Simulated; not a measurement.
# Si2CeRh2, r2SCAN: a self-consistent calculation at fixed positions

Program: an electronic-structure code (development build), plane waves with its own PAW datasets. The cell is a known structure type with other elements put in, at an estimated volume. It was generated, and needn't be a real material.

## Input

Lengths are in Å, energies in eV and positions fractional. Keys for the starting density, mixing and convergence are left out.

```yaml
crystal:
  lattice:
    - [0.0, 4.205306, 0.0]
    - [4.205306, 0.0, 0.0]
    - [2.102653, 2.102653, -4.847202]
  atoms:
    - { symbol: Si, position: [0.375, 0.375, 0.25] }
    - { symbol: Si, position: [0.625, 0.625, 0.75] }
    - { symbol: Ce, position: [0.0, 0.0, 0.0] }
    - { symbol: Rh, position: [0.75, 0.25, 0.5] }
    - { symbol: Rh, position: [0.25, 0.75, 0.5] }
kpoints:
  mp_grid: { grid: [5, 5, 4], shift: [0.5, 0.5, 0.5] }
magnetization:
  spin_polarized: false
scf:
  occupations: { method: fermi_dirac }
  lower_state_search: standard
hamiltonian:
  pseudopotentials: { kind: paw }
  xc: r2scan
basis:
  ecutwfc: 500
```

## Result

- Free energy: -20703.8660 eV per cell, -4140.7732 eV per atom (its zero depends on the PAW datasets)
- Energy extrapolated to zero smearing: -20703.7640 eV per cell
- Valence electrons: 54
- k-points at the start of the run: 30
- Spin: not polarised

Electrons near each atom are the smooth valence density's integral over a sphere (radii in Å: Si 1.40, Ce 1.40, Rh 1.40). The spheres may overlap, only waves up to 11 Å⁻¹ are summed, and the values aren't ionic charges.

| Atom | Electrons |
|---|---|
| Si 1 | 3.80 |
| Si 2 | 3.80 |
| Ce 3 | 9.28 |
| Rh 4 | 16.52 |
| Rh 5 | 16.52 |

Long-wave Fourier components of the smooth valence density, as its integral over the cell times exp(-iG·r), in electrons:

| h k l | d, Å | Re | Im |
|---|---|---|---|
| 0 0 1 | 4.847 | -20.2 | 0.00 |
| 0 1 0 | 3.858 | 3.80 | 0.00 |
| 0 1 1 | 3.858 | 3.80 | 0.00 |
| 1 0 0 | 3.858 | 3.80 | 0.00 |
| 1 0 1 | 3.858 | 3.80 | 0.00 |
| 1 1 1 | 2.974 | -14.9 | 0.00 |
| 1 -1 0 | 2.974 | -14.9 | 0.00 |
| 0 1 2 | 2.562 | 4.11 | 0.00 |
| 0 1 -1 | 2.562 | 4.11 | 0.00 |
| 1 0 2 | 2.562 | 4.11 | 0.00 |
| 1 0 -1 | 2.562 | 4.11 | 0.00 |
| 1 1 0 | 2.535 | 21.3 | 0.00 |
| 1 1 2 | 2.535 | 21.4 | 0.00 |
| 1 -1 1 | 2.535 | 21.3 | 0.00 |

This state isn't known to be the ground state.
